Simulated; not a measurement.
# NiSnTh, ωPBEh: a self-consistent calculation at fixed positions

Program: an electronic-structure code (development build), plane waves with its own PAW datasets. The cell matches entry 1523357 of the Crystallography Open Database, at 0.993 times its volume per atom.

## Input

Lengths are in Å, energies in eV and positions fractional. Keys for the starting density, mixing and convergence are left out.

```yaml
crystal:
  lattice:
    - [0.0, 3.264528, 3.264528]
    - [3.264528, 0.0, 3.264528]
    - [3.264528, 3.264528, 0.0]
  atoms:
    - { symbol: Ni, position: [0.0, 0.0, 0.0], spin: 2.0 }
    - { symbol: Sn, position: [0.25, 0.25, 0.25], spin: 0.0 }
    - { symbol: Th, position: [0.75, 0.75, 0.75], spin: 0.0 }
kpoints:
  mp_grid: { grid: [3, 3, 3], shift: [0, 0, 0] }
magnetization:
  spin_polarized: true
scf:
  occupations: { method: fermi_dirac }
hamiltonian:
  pseudopotentials: { kind: paw }
  xc: wpbeh
basis:
  ecutwfc: 420
```

## Result

The hybrid ran on the mesh above. Its free energy and density were then corrected to a 5×5×5 mesh, by adding the change that a PBE run showed between the two meshes.

- Free energy: -25087.4551 eV per cell, -8362.4850 eV per atom (its zero depends on the PAW datasets)
- Valence electrons: 44
- k-points at the start of the run: 4
- Spin: collinear, with every site's spin moment under 0.01 μB

Electrons near each atom are the smooth valence density's integral over a sphere (radii in Å: Ni 1.38, Sn 1.40, Th 1.40). The spheres may overlap, only waves up to 11 Å⁻¹ are summed, and the values aren't ionic charges.

| Atom | Electrons |
|---|---|
| Ni 1 | 17.79 |
| Sn 2 | 12.43 |
| Th 3 | 8.53 |

Long-wave Fourier components of the smooth valence density, as the integral over the cell of the density times exp(-iG·r), in electrons:

| h k l | d, Å | Re | Im |
|---|---|---|---|
| 0 1 0 | 3.770 | 15.1 | -4.17 |
| 1 0 0 | 3.770 | 15.1 | -4.17 |
| 0 0 1 | 3.770 | 15.1 | -4.17 |
| 1 1 1 | 3.770 | 15.1 | 4.17 |
| 0 1 1 | 3.264 | 1.06 | 0.00 |
| 1 0 1 | 3.264 | 1.06 | 0.00 |
| 1 1 0 | 3.264 | 1.06 | 0.00 |
| 1 -1 0 | 2.308 | 19.7 | 0.00 |
| 0 1 -1 | 2.308 | 19.7 | 0.00 |
| 1 0 -1 | 2.308 | 19.7 | 0.00 |
| 1 2 1 | 2.308 | 19.7 | 0.00 |
| 2 1 1 | 2.308 | 19.7 | 0.00 |
| 1 1 2 | 2.308 | 19.7 | 0.00 |
| 0 2 1 | 1.969 | 10.3 | 4.13 |

This state isn't known to be the ground state.
